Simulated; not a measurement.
# Sb2Te2Se, LDA: a self-consistent calculation at fixed positions

Program: an electronic-structure code (development build), plane waves with its own PAW datasets. The cell matches entry 9007591 of the Crystallography Open Database, at 0.980 times its volume per atom.

## Input

Lengths are in Å, energies in eV and positions fractional. Keys for the starting density, mixing and convergence are left out.

```yaml
crystal:
  lattice:
    - [2.079558, 3.601895, 0.0]
    - [-2.079558, 3.601895, 0.0]
    - [0.0, -2.401263, 9.910175]
  atoms:
    - { symbol: Sb, position: [0.3942, 0.3942, 0.1826] }
    - { symbol: Sb, position: [0.6058, 0.6058, 0.8174] }
    - { symbol: Te, position: [0.7854, 0.7854, 0.3562] }
    - { symbol: Te, position: [0.2146, 0.2146, 0.6438] }
    - { symbol: Se, position: [0.0, 0.0, 0.0] }
kpoints:
  mp_grid: { grid: [5, 5, 2], shift: [0.0, 0.0, 0.5] }
magnetization:
  spin_polarized: false
scf:
  occupations: { method: fermi_dirac }
  lower_state_search: "off"
hamiltonian:
  pseudopotentials: { kind: paw }
  xc: lda
basis:
  ecutwfc: 420
```

## Result

- Free energy: -31710.2486 eV per cell, -6342.0497 eV per atom (its zero depends on the PAW datasets)
- Energy extrapolated to zero smearing: -31710.2467 eV per cell
- Valence electrons: 78
- k-points at the start of the run: 15
- Spin: not polarised

Electrons near each atom are the smooth valence density's integral over a sphere (radii in Å: Sb 1.40, Te 1.40, Se 1.40). The spheres may overlap, only waves up to 11 Å⁻¹ are summed, and the values aren't ionic charges.

| Atom | Electrons |
|---|---|
| Sb 1 | 12.96 |
| Sb 2 | 12.96 |
| Te 3 | 14.07 |
| Te 4 | 14.07 |
| Se 5 | 14.93 |

Long-wave Fourier components of the smooth valence density, as its integral over the cell times exp(-iG·r), in electrons:

| h k l | d, Å | Re | Im |
|---|---|---|---|
| 0 0 1 | 9.910 | 8.26 | 0.00 |
| 0 0 2 | 4.955 | -8.05 | 0.00 |
| 1 1 -1 | 3.576 | 0.96 | 0.00 |
| 0 1 0 | 3.576 | 0.97 | 0.00 |
| 1 0 0 | 3.576 | 0.97 | 0.00 |
| 0 1 -1 | 3.501 | -2.50 | 0.00 |
| 1 0 -1 | 3.501 | -2.50 | 0.00 |
| 1 1 0 | 3.501 | -2.50 | 0.00 |
| 0 0 3 | 3.303 | 11.9 | 0.00 |
| 1 1 -2 | 3.241 | 7.43 | 0.00 |
| 0 1 1 | 3.241 | 7.43 | 0.00 |
| 1 0 1 | 3.241 | 7.43 | 0.00 |
| 0 1 -2 | 3.081 | 46.0 | 0.00 |
| 1 0 -2 | 3.081 | 46.0 | 0.00 |

This state isn't known to be the ground state.
